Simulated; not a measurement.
# ZrB12, r2SCAN: a self-consistent calculation at fixed positions

Program: an electronic-structure code (development build), plane waves with its own PAW datasets. The cell is strained, with displaced atoms. It was generated, and needn't be a real material.

## Input

Lengths are in Å, energies in eV and positions fractional. Keys for the starting density, mixing and convergence are left out.

```yaml
crystal:
  lattice:
    - [0.129608, 3.859515, 3.858113]
    - [3.788723, 0.16336, 3.824361]
    - [3.76266, 3.799701, 0.189422]
  atoms:
    - { symbol: Zr, position: [0.013862, 0.004808, 0.999463] }
    - { symbol: B, position: [0.841317, 0.461883, 0.476869] }
    - { symbol: B, position: [0.890623, 0.510954, 0.127777] }
    - { symbol: B, position: [0.458594, 0.831354, 0.161563] }
    - { symbol: B, position: [0.500504, 0.85314, 0.503224] }
    - { symbol: B, position: [0.151543, 0.457937, 0.513684] }
    - { symbol: B, position: [0.451346, 0.180963, 0.526304] }
    - { symbol: B, position: [0.520291, 0.134814, 0.863659] }
    - { symbol: B, position: [0.172697, 0.480675, 0.840323] }
    - { symbol: B, position: [0.167241, 0.867527, 0.518062] }
    - { symbol: B, position: [0.473885, 0.494309, 0.862946] }
    - { symbol: B, position: [0.489166, 0.46463, 0.185442] }
    - { symbol: B, position: [0.815038, 0.180252, 0.470433] }
kpoints:
  mp_grid: { grid: [4, 4, 4], shift: [0.5, 0.5, 0.0] }
magnetization:
  spin_polarized: false
scf:
  occupations: { method: fermi_dirac, width: 0.0813 }
  lower_state_search: "off"
hamiltonian:
  pseudopotentials: { kind: paw }
  xc: r2scan
basis:
  ecutwfc: 500
```

## Result

- Free energy: -6071.8689 eV per cell, -467.0668 eV per atom (its zero depends on the PAW datasets)
- Energy extrapolated to zero smearing: -6071.8477 eV per cell
- Valence electrons: 48
- k-points at the start of the run: 32
- Spin: not polarised

Electrons near each atom are the smooth valence density's integral over a sphere (radii in Å: Zr 1.40, B 1.15). The spheres may overlap, only waves up to 11 Å⁻¹ are summed, and the values aren't ionic charges.

| Atom | Electrons |
|---|---|
| Zr 1 | 10.00 |
| B 2 | 3.50 |
| B 3 | 3.57 |
| B 4 | 3.40 |
| B 5 | 3.24 |
| B 6 | 3.48 |
| B 7 | 3.84 |
| B 8 | 3.45 |
| B 9 | 3.68 |
| B 10 | 3.27 |
| B 11 | 3.35 |
| B 12 | 3.50 |
| B 13 | 3.52 |

Long-wave Fourier components of the smooth valence density, as its integral over the cell times exp(-iG·r), in electrons:

| h k l | d, Å | Re | Im |
|---|---|---|---|
| 1 1 1 | 4.498 | 2.65 | -0.14 |
| 1 0 0 | 4.295 | 2.68 | -2.49 |
| 0 1 0 | 4.245 | 2.68 | -2.24 |
| 0 0 1 | 4.205 | 2.99 | -0.09 |
| 1 0 1 | 3.742 | 7.17 | -0.85 |
| 1 1 0 | 3.739 | 5.87 | -0.83 |
| 0 1 1 | 3.708 | 6.01 | 1.37 |
| 2 1 1 | 2.726 | 1.03 | -0.95 |
| 1 2 1 | 2.688 | 1.32 | -1.60 |
| 1 1 2 | 2.668 | 1.14 | -0.69 |
| 1 -1 0 | 2.600 | 1.16 | -0.12 |
| 1 0 -1 | 2.581 | 1.63 | -0.35 |
| 0 1 -1 | 2.571 | 1.63 | 0.33 |
| 2 2 1 | 2.323 | 6.21 | -0.12 |

This state isn't known to be the ground state.
